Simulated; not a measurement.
# PClBa2, r2SCAN: a self-consistent calculation at fixed positions

Program: an electronic-structure code (development build), plane waves with its own PAW datasets. The cell is strained, with displaced atoms. It was generated, and needn't be a real material.

## Input

Lengths are in Å, energies in eV and positions fractional. Keys for the starting density, mixing and convergence are left out.

```yaml
crystal:
  lattice:
    - [2.377803, 3.936771, -0.081178]
    - [-2.419273, 3.960714, -0.088895]
    - [-2.392835, 1.167708, 7.560012]
  atoms:
    - { symbol: P, position: [0.524798, 0.991635, 0.498499] }
    - { symbol: Cl, position: [0.900716, 0.95863, 0.007135] }
    - { symbol: Ba, position: [0.198943, 0.464266, 0.752125] }
    - { symbol: Ba, position: [0.733465, 0.484967, 0.261464] }
kpoints:
  mp_grid: { grid: [5, 5, 3], shift: [0.0, 0.0, 0.0] }
magnetization:
  spin_polarized: false
scf:
  occupations: { method: gaussian, width: 0.0572 }
  lower_state_search: "off"
hamiltonian:
  pseudopotentials: { kind: paw }
  xc: r2scan
basis:
  ecutwfc: 500
```

## Result

- Free energy: -13778.9614 eV per cell, -3444.7403 eV per atom (its zero depends on the PAW datasets)
- Energy extrapolated to zero smearing: -13778.9614 eV per cell
- Valence electrons: 32
- k-points at the start of the run: 38
- Spin: not polarised

Electrons near each atom are the smooth valence density's integral over a sphere (radii in Å: P 1.39, Cl 1.28, Ba 1.40). The spheres may overlap, only waves up to 11 Å⁻¹ are summed, and the values aren't ionic charges.

| Atom | Electrons |
|---|---|
| P 1 | 4.37 |
| Cl 2 | 6.26 |
| Ba 3 | 7.34 |
| Ba 4 | 7.36 |

Long-wave Fourier components of the smooth valence density, as its integral over the cell times exp(-iG·r), in electrons:

| h k l | d, Å | Re | Im |
|---|---|---|---|
| 0 0 1 | 7.587 | 1.12 | -0.32 |
| 0 1 1 | 4.034 | 2.64 | 0.97 |
| 1 0 0 | 4.003 | 1.98 | 3.61 |
| 1 1 0 | 3.916 | -1.60 | 3.42 |
| 0 1 0 | 3.903 | -2.33 | -0.21 |
| 1 0 -1 | 3.865 | -3.00 | -0.03 |
| 0 0 2 | 3.793 | -2.29 | 0.46 |
| 1 1 1 | 3.680 | -3.02 | 0.16 |
| 1 1 -1 | 3.309 | 12.0 | 6.20 |
| 0 1 2 | 3.297 | 14.2 | 1.44 |
| 1 0 1 | 3.286 | 13.4 | 3.20 |
| 0 1 -1 | 3.092 | 1.32 | 0.94 |
| 1 0 -2 | 3.068 | 0.52 | 2.61 |
| 1 1 2 | 2.921 | 2.11 | 2.99 |

This state isn't known to be the ground state.
